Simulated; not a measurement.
# Cd4As4Na4, PBE: a self-consistent calculation at fixed positions

Program: an electronic-structure code (development build), plane waves with its own PAW datasets. The cell is strained, with displaced atoms. It was generated, and needn't be a real material.

## Input

Lengths are in Å, energies in eV and positions fractional. Keys for the starting density, mixing and convergence are left out.

```yaml
crystal:
  lattice:
    - [7.700577, -0.026016, 0.000832]
    - [-0.015354, 4.540731, -0.031757]
    - [0.000883, -0.057135, 8.034919]
  atoms:
    - { symbol: Cd, position: [0.3644, 0.77852, 0.069326] }
    - { symbol: Cd, position: [0.166994, 0.247746, 0.593303] }
    - { symbol: Cd, position: [0.855212, 0.758243, 0.435015] }
    - { symbol: Cd, position: [0.652515, 0.205007, 0.923939] }
    - { symbol: As, position: [0.704796, 0.763452, 0.106917] }
    - { symbol: As, position: [0.799074, 0.247404, 0.610486] }
    - { symbol: As, position: [0.221468, 0.782141, 0.384888] }
    - { symbol: As, position: [0.280406, 0.24845, 0.904442] }
    - { symbol: Na, position: [0.490585, 0.734393, 0.686073] }
    - { symbol: Na, position: [0.019096, 0.248748, 0.181521] }
    - { symbol: Na, position: [0.957629, 0.720491, 0.838269] }
    - { symbol: Na, position: [0.512658, 0.274851, 0.329388] }
kpoints:
  mp_grid: { grid: [3, 4, 3], shift: [0.0, 0.5, 0.0] }
magnetization:
  spin_polarized: false
scf:
  occupations: { method: fermi_dirac }
  lower_state_search: "off"
hamiltonian:
  pseudopotentials: { kind: paw }
  xc: pbe
basis:
  ecutwfc: 420
```

## Result

- Free energy: -58392.3215 eV per cell, -4866.0268 eV per atom (its zero depends on the PAW datasets)
- Energy extrapolated to zero smearing: -58392.3193 eV per cell
- Valence electrons: 176
- k-points at the start of the run: 18
- Spin: not polarised

Electrons near each atom are the smooth valence density's integral over a sphere (radii in Å: Cd 1.40, As 1.40, Na 1.40). The spheres may overlap, only waves up to 11 Å⁻¹ are summed, and the values aren't ionic charges.

| Atom | Electrons |
|---|---|
| Cd 1 | 18.82 |
| Cd 2 | 18.73 |
| Cd 3 | 18.73 |
| Cd 4 | 18.78 |
| As 5 | 14.10 |
| As 6 | 14.04 |
| As 7 | 13.99 |
| As 8 | 14.07 |
| Na 9 | 8.24 |
| Na 10 | 8.24 |
| Na 11 | 8.26 |
| Na 12 | 8.24 |

Long-wave Fourier components of the smooth valence density, as the integral over the cell of the density times exp(-iG·r), in electrons:

| h k l | d, Å | Re | Im |
|---|---|---|---|
| 0 0 1 | 8.034 | 2.71 | 2.36 |
| 1 0 0 | 7.700 | -2.40 | 0.37 |
| 1 0 1 | 5.560 | -33.5 | 2.32 |
| 1 0 -1 | 5.559 | -30.7 | -1.04 |
| 0 1 0 | 4.540 | 9.25 | -0.01 |
| 0 0 2 | 4.017 | 29.6 | -0.69 |
| 0 1 -1 | 3.977 | -27.2 | 2.79 |
| 0 1 1 | 3.929 | 36.1 | -1.71 |
| 1 -1 0 | 3.923 | 1.11 | 2.86 |
| 1 1 0 | 3.900 | -6.96 | -2.44 |
| 2 0 0 | 3.850 | -32.3 | 4.80 |
| 1 0 2 | 3.562 | -1.53 | 1.57 |
| 1 0 -2 | 3.561 | -1.71 | 1.60 |
| 1 -1 1 | 3.542 | -16.1 | 6.43 |

This state isn't known to be the ground state.
